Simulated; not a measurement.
# Pt3W, a composed functional: a self-consistent calculation at fixed positions

Program: an electronic-structure code (development build), plane waves with its own PAW datasets. The cell is a known structure type with other elements put in, then strained and with its atoms displaced. It was generated, and needn't be a real material.

## Input

Lengths are in Å, energies in eV and positions fractional. Keys for the starting density, mixing and convergence are left out.

```yaml
crystal:
  lattice:
    - [3.852223, -0.023917, -0.023565]
    - [-0.023917, 3.873723, -0.003896]
    - [-0.023565, -0.003896, 3.864761]
  atoms:
    - { symbol: Pt, position: [0.016713, 0.509775, 0.546525] }
    - { symbol: Pt, position: [0.522432, 0.035221, 0.494311] }
    - { symbol: Pt, position: [0.47658, 0.48416, 0.004512] }
    - { symbol: W, position: [0.992422, 0.96754, 0.005095] }
kpoints:
  mp_grid: { grid: [5, 5, 5], shift: [0.5, 0.5, 0.5] }
magnetization:
  spin_polarized: false
scf:
  occupations: { method: fermi_dirac }
  lower_state_search: "off"
hamiltonian:
  pseudopotentials: { kind: paw }
  xc: { exchange: r2scan, correlation: pbesol }
basis:
  ecutwfc: 500
```

## Result

- Free energy: -48060.1233 eV per cell, -12015.0308 eV per atom (its zero depends on the PAW datasets)
- Energy extrapolated to zero smearing: -48060.0409 eV per cell
- Valence electrons: 68
- k-points at the start of the run: 63
- Spin: not polarised

Electrons near each atom are the smooth valence density's integral over a sphere (radii in Å: Pt 1.40, W 1.40). The spheres may overlap, only waves up to 11 Å⁻¹ are summed, and the values aren't ionic charges.

| Atom | Electrons |
|---|---|
| Pt 1 | 17.48 |
| Pt 2 | 17.43 |
| Pt 3 | 17.47 |
| W 4 | 12.64 |

Long-wave Fourier components of the smooth valence density, as its integral over the cell times exp(-iG·r), in electrons:

| h k l | d, Å | Re | Im |
|---|---|---|---|
| 0 1 0 | 3.873 | -4.28 | -1.48 |
| 0 0 1 | 3.865 | -3.30 | 2.66 |
| 1 0 0 | 3.852 | -3.68 | -1.01 |
| 1 -1 0 | 2.748 | -3.45 | -0.91 |
| 1 0 -1 | 2.745 | -3.23 | -4.89 |
| 0 1 -1 | 2.739 | -3.45 | 5.08 |
| 0 1 1 | 2.733 | -3.92 | -1.22 |
| 1 1 0 | 2.715 | -3.11 | 9.19 |
| 1 0 1 | 2.712 | -2.60 | 1.72 |
| 1 -1 -1 | 2.247 | 27.7 | 2.23 |
| 1 -1 1 | 2.232 | 27.1 | -2.38 |
| 1 1 -1 | 2.232 | 26.5 | 1.42 |
| 1 1 1 | 2.211 | 25.8 | -3.10 |
| 0 2 0 | 1.937 | 20.6 | -0.69 |

This state isn't known to be the ground state.
